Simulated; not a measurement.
# PdTe2, a composed functional: a self-consistent calculation at fixed positions

Program: an electronic-structure code (development build), plane waves with its own PAW datasets. The cell matches entry 9009115 of the Crystallography Open Database, at 1.040 times its volume per atom.

## Input

Lengths are in Å, energies in eV and positions fractional. Keys for the starting density, mixing and convergence are left out.

```yaml
crystal:
  lattice:
    - [4.08919597, 0.0, 0.0]
    - [-2.04459799, 3.54134603, 0.0]
    - [0.0, 0.0, 5.19312186]
  atoms:
    - { symbol: Pd, position: [0.0, 0.0, 0.0], spin: 1.0 }
    - { symbol: Te, position: [0.33333, 0.66667, 0.25] }
    - { symbol: Te, position: [0.66667, 0.33333, 0.75] }
kpoints:
  mp_grid: { grid: [3, 3, 2], shift: [0, 0, 0] }
magnetization:
  spin_polarized: true
scf:
  occupations: { method: fermi_dirac }
hamiltonian:
  pseudopotentials: { kind: paw }
  xc:
    exchange: pbe
    correlation: pbe
    exx: { coeff: 0.319, omega: 0.323 }
basis:
  ecutwfc: 420
```

## Result

The hybrid ran on the mesh above. Its free energy and density were then corrected to a 5×5×4 mesh, by adding the change that a PBE run showed between the two meshes.

- Free energy: -20948.2360 eV per cell, -6982.7453 eV per atom (its zero depends on the PAW datasets)
- Valence electrons: 50
- k-points at the start of the run: 6
- Spin: collinear, with every site's spin moment under 0.01 μB

Electrons near each atom are the smooth valence density's integral over a sphere (radii in Å: Pd 1.40, Te 1.40). The spheres may overlap, only waves up to 11 Å⁻¹ are summed, and the values aren't ionic charges.

| Atom | Electrons |
|---|---|
| Pd 1 | 17.49 |
| Te 2 | 14.05 |
| Te 3 | 14.05 |

Long-wave Fourier components of the smooth valence density, as its integral over the cell times exp(-iG·r), in electrons:

| h k l | d, Å | Re | Im |
|---|---|---|---|
| 0 0 1 | 5.193 | 15.4 | 0.00 |
| 0 1 0 | 3.541 | 2.46 | 0.00 |
| 1 -1 0 | 3.541 | 2.46 | 0.00 |
| 1 0 0 | 3.541 | 2.46 | 0.00 |
| 0 1 1 | 2.926 | 27.2 | 0.00 |
| 0 1 -1 | 2.926 | -4.41 | 0.00 |
| 1 0 1 | 2.926 | -4.41 | 0.00 |
| 1 0 -1 | 2.926 | 27.2 | 0.00 |
| 1 -1 1 | 2.926 | 27.2 | 0.00 |
| 1 -1 -1 | 2.926 | -4.41 | 0.00 |
| 0 0 2 | 2.597 | -6.06 | 0.00 |
| 0 1 2 | 2.094 | 14.2 | 0.00 |
| 0 1 -2 | 2.094 | 14.3 | 0.00 |
| 1 -1 2 | 2.094 | 14.2 | 0.00 |

This state isn't known to be the ground state.
